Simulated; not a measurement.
# VO3Y, PBE: a self-consistent calculation at fixed positions

Program: an electronic-structure code (development build), plane waves with its own PAW datasets. The cell is a known structure type with other elements put in, at an estimated volume. It was generated, and needn't be a real material.

## Input

Lengths are in Å, energies in eV and positions fractional. Keys for the starting density, mixing and convergence are left out.

```yaml
crystal:
  lattice:
    - [4.02744585, 0.0, 0.0]
    - [0.0, 4.02744585, 0.0]
    - [0.0, 0.0, 4.02744585]
  atoms:
    - { symbol: V, position: [0.0, 0.0, 0.0], spin: 2.0 }
    - { symbol: O, position: [0.5, 0.0, 0.0] }
    - { symbol: O, position: [0.0, 0.5, 0.0] }
    - { symbol: O, position: [0.0, 0.0, 0.5] }
    - { symbol: "Y", position: [0.5, 0.5, 0.5] }
kpoints:
  mp_grid: { grid: [5, 5, 5], shift: [0.5, 0.5, 0.5] }
magnetization:
  spin_polarized: true
scf:
  occupations: { method: fermi_dirac }
hamiltonian:
  pseudopotentials: { kind: paw }
  xc: pbe
basis:
  ecutwfc: 420
```

## Result

- Free energy: -8468.6639 eV per cell, -1693.7328 eV per atom (its zero depends on the PAW datasets)
- Energy extrapolated to zero smearing: -8468.6153 eV per cell
- Valence electrons: 42
- k-points at the start of the run: 10
- Spin: collinear
- Total spin moment of the cell: about 2.0 μB

Electrons near each atom are the smooth valence density's integral over a sphere (radii in Å: V 1.40, O 0.95, Y 1.40). The spheres may overlap, only waves up to 11 Å⁻¹ are summed, and the values aren't ionic charges. The spin moments are the program's own, from other spheres that don't overlap.

| Atom | Electrons | Spin moment, μB |
|---|---|---|
| V 1 | 12.82 | 1.40 |
| O 2 | 5.65 | 0.00 |
| O 3 | 5.65 | 0.00 |
| O 4 | 5.65 | 0.00 |
| Y 5 | 8.50 | 0.07 |

Long-wave Fourier components of the smooth valence density, as the integral over the cell of the density times exp(-iG·r), in electrons:

| h k l | d, Å | Re | Im |
|---|---|---|---|
| 0 0 1 | 4.027 | 8.25 | 0.00 |
| 0 1 0 | 4.027 | 8.25 | 0.00 |
| 1 0 0 | 4.027 | 8.25 | 0.00 |
| 0 1 1 | 2.848 | 8.46 | 0.00 |
| 0 1 -1 | 2.848 | 8.46 | 0.00 |
| 1 0 1 | 2.848 | 8.46 | 0.00 |
| 1 0 -1 | 2.848 | 8.46 | 0.00 |
| 1 1 0 | 2.848 | 8.46 | 0.00 |
| 1 -1 0 | 2.848 | 8.46 | 0.00 |
| 1 1 1 | 2.325 | -7.89 | 0.00 |
| 1 1 -1 | 2.325 | -7.89 | 0.00 |
| 1 -1 1 | 2.325 | -7.89 | 0.00 |
| 1 -1 -1 | 2.325 | -7.89 | 0.00 |
| 0 0 2 | 2.014 | 17.7 | 0.00 |

This state isn't known to be the ground state.
